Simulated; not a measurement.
# Lu4S8Al2, r2SCAN: a self-consistent calculation at fixed positions

Program: an electronic-structure code (development build), plane waves with its own PAW datasets. The cell is a known structure type with other elements put in, at an estimated volume. It was generated, and needn't be a real material.

## Input

Lengths are in Å, energies in eV and positions fractional. Keys for the starting density, mixing and convergence are left out.

```yaml
crystal:
  lattice:
    - [0.0, 5.438593, 5.438593]
    - [5.438593, 0.0, 5.438593]
    - [5.438593, 5.438593, 0.0]
  atoms:
    - { symbol: Lu, position: [0.625, 0.625, 0.625] }
    - { symbol: Lu, position: [0.125, 0.625, 0.625] }
    - { symbol: Lu, position: [0.625, 0.625, 0.125] }
    - { symbol: Lu, position: [0.625, 0.125, 0.625] }
    - { symbol: S, position: [0.374, 0.374, 0.374] }
    - { symbol: S, position: [0.372, 0.876, 0.876] }
    - { symbol: S, position: [0.374, 0.374, 0.878] }
    - { symbol: S, position: [0.876, 0.372, 0.876] }
    - { symbol: S, position: [0.878, 0.374, 0.374] }
    - { symbol: S, position: [0.876, 0.876, 0.876] }
    - { symbol: S, position: [0.374, 0.878, 0.374] }
    - { symbol: S, position: [0.876, 0.876, 0.372] }
    - { symbol: Al, position: [0.0, 0.0, 0.0] }
    - { symbol: Al, position: [0.25, 0.25, 0.25] }
kpoints:
  mp_grid: { grid: [3, 3, 3], shift: [0.0, 0.0, 0.0] }
magnetization:
  spin_polarized: false
scf:
  occupations: { method: fermi_dirac }
  lower_state_search: "off"
hamiltonian:
  pseudopotentials: { kind: paw }
  xc: r2scan
basis:
  ecutwfc: 500
```

## Result

- Free energy: -67328.3499 eV per cell, -4809.1679 eV per atom (its zero depends on the PAW datasets)
- Energy extrapolated to zero smearing: -67328.2726 eV per cell
- Valence electrons: 154
- k-points at the start of the run: 4
- Spin: not polarised

Electrons near each atom are the smooth valence density's integral over a sphere (radii in Å: Lu 1.40, S 1.32, Al 1.40). The spheres may overlap, only waves up to 11 Å⁻¹ are summed, and the values aren't ionic charges.

| Atom | Electrons |
|---|---|
| Lu 1 | 22.82 |
| Lu 2 | 22.82 |
| Lu 3 | 22.82 |
| Lu 4 | 22.82 |
| S 5 | 5.47 |
| S 6 | 5.47 |
| S 7 | 5.47 |
| S 8 | 5.47 |
| S 9 | 5.47 |
| S 10 | 5.47 |
| S 11 | 5.47 |
| S 12 | 5.47 |
| Al 13 | 2.16 |
| Al 14 | 2.16 |

Long-wave Fourier components of the smooth valence density, as its integral over the cell times exp(-iG·r), in electrons:

| h k l | d, Å | Re | Im |
|---|---|---|---|
| 0 1 0 | 6.280 | -29.5 | 29.5 |
| 1 0 0 | 6.280 | -29.5 | 29.5 |
| 0 0 1 | 6.280 | -29.5 | 29.5 |
| 1 1 1 | 6.280 | -29.5 | -29.5 |
| 1 -1 0 | 3.846 | 1.79 | 0.00 |
| 0 1 -1 | 3.846 | 1.79 | 0.00 |
| 1 0 -1 | 3.846 | 1.79 | 0.00 |
| 1 2 1 | 3.846 | 1.79 | 0.00 |
| 2 1 1 | 3.846 | 1.79 | 0.00 |
| 1 1 2 | 3.846 | 1.79 | 0.00 |
| 0 2 1 | 3.280 | 26.1 | 26.1 |
| 2 0 1 | 3.280 | 26.1 | 26.1 |
| 0 1 2 | 3.280 | 26.1 | 26.1 |
| 1 0 2 | 3.280 | 26.1 | 26.1 |

This state isn't known to be the ground state.
